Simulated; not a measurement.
# Ag2S4Al2, a composed functional: a self-consistent calculation at fixed positions

Program: an electronic-structure code (development build), plane waves with its own PAW datasets. The cell is a known structure type with other elements put in, then strained and with its atoms displaced. It was generated, and needn't be a real material.

## Input

Lengths are in Å, energies in eV and positions fractional. Keys for the starting density, mixing and convergence are left out.

```yaml
crystal:
  lattice:
    - [0.047633, 5.751734, -0.039562]
    - [5.674735, 0.047633, 0.02336]
    - [2.840103, 2.935387, -5.132459]
  atoms:
    - { symbol: Ag, position: [0.037712, 0.005999, 0.98242] }
    - { symbol: Ag, position: [0.766421, 0.27067, 0.495529] }
    - { symbol: S, position: [0.387921, 0.45119, 0.757254] }
    - { symbol: S, position: [0.581607, 0.029602, 0.308221] }
    - { symbol: S, position: [0.807132, 0.774513, 0.823264] }
    - { symbol: S, position: [0.081995, 0.576851, 0.323098] }
    - { symbol: Al, position: [0.46836, 0.477877, 0.042831] }
    - { symbol: Al, position: [0.229814, 0.731441, 0.523938] }
kpoints:
  mp_grid: { grid: [4, 4, 4], shift: [0.5, 0.0, 0.5] }
magnetization:
  spin_polarized: false
scf:
  occupations: { method: gaussian, width: 0.0429 }
  lower_state_search: "off"
hamiltonian:
  pseudopotentials: { kind: paw }
  xc:
    exchange: { pbe: { weight: 1.0, kappa: 1.044, mu: 0.171 } }
    correlation: lyp
basis:
  ecutwfc: 420
```

## Result

- Free energy: -19748.1036 eV per cell, -2468.5129 eV per atom (its zero depends on the PAW datasets)
- Energy extrapolated to zero smearing: -19748.1036 eV per cell
- Valence electrons: 68
- k-points at the start of the run: 32
- Spin: not polarised

Electrons near each atom are the smooth valence density's integral over a sphere (radii in Å: Ag 1.40, S 1.32, Al 1.40). The spheres may overlap, only waves up to 11 Å⁻¹ are summed, and the values aren't ionic charges.

| Atom | Electrons |
|---|---|
| Ag 1 | 18.00 |
| Ag 2 | 18.36 |
| S 3 | 5.57 |
| S 4 | 5.46 |
| S 5 | 5.53 |
| S 6 | 5.84 |
| Al 7 | 2.52 |
| Al 8 | 2.60 |

Long-wave Fourier components of the smooth valence density, as the integral over the cell of the density times exp(-iG·r), in electrons:

| h k l | d, Å | Re | Im |
|---|---|---|---|
| 0 0 1 | 5.124 | -1.48 | 1.50 |
| 1 0 1 | 5.045 | 12.8 | -16.4 |
| 1 0 0 | 4.985 | 14.2 | 11.8 |
| 0 1 0 | 4.982 | 9.18 | -10.9 |
| 0 1 1 | 4.946 | 14.9 | 12.9 |
| 1 1 1 | 4.073 | 1.00 | 2.93 |
| 1 -1 0 | 4.005 | -0.46 | -1.18 |
| 1 1 2 | 3.195 | 25.3 | -14.2 |
| 1 1 0 | 3.183 | 21.6 | 1.86 |
| 1 -1 1 | 3.180 | 31.4 | 9.31 |
| 1 -1 -1 | 3.132 | 29.8 | -14.7 |
| 1 0 2 | 2.955 | 12.8 | 12.8 |
| 0 1 -1 | 2.937 | 15.1 | 13.1 |
| 1 0 -1 | 2.919 | 10.2 | -14.1 |

This state isn't known to be the ground state.
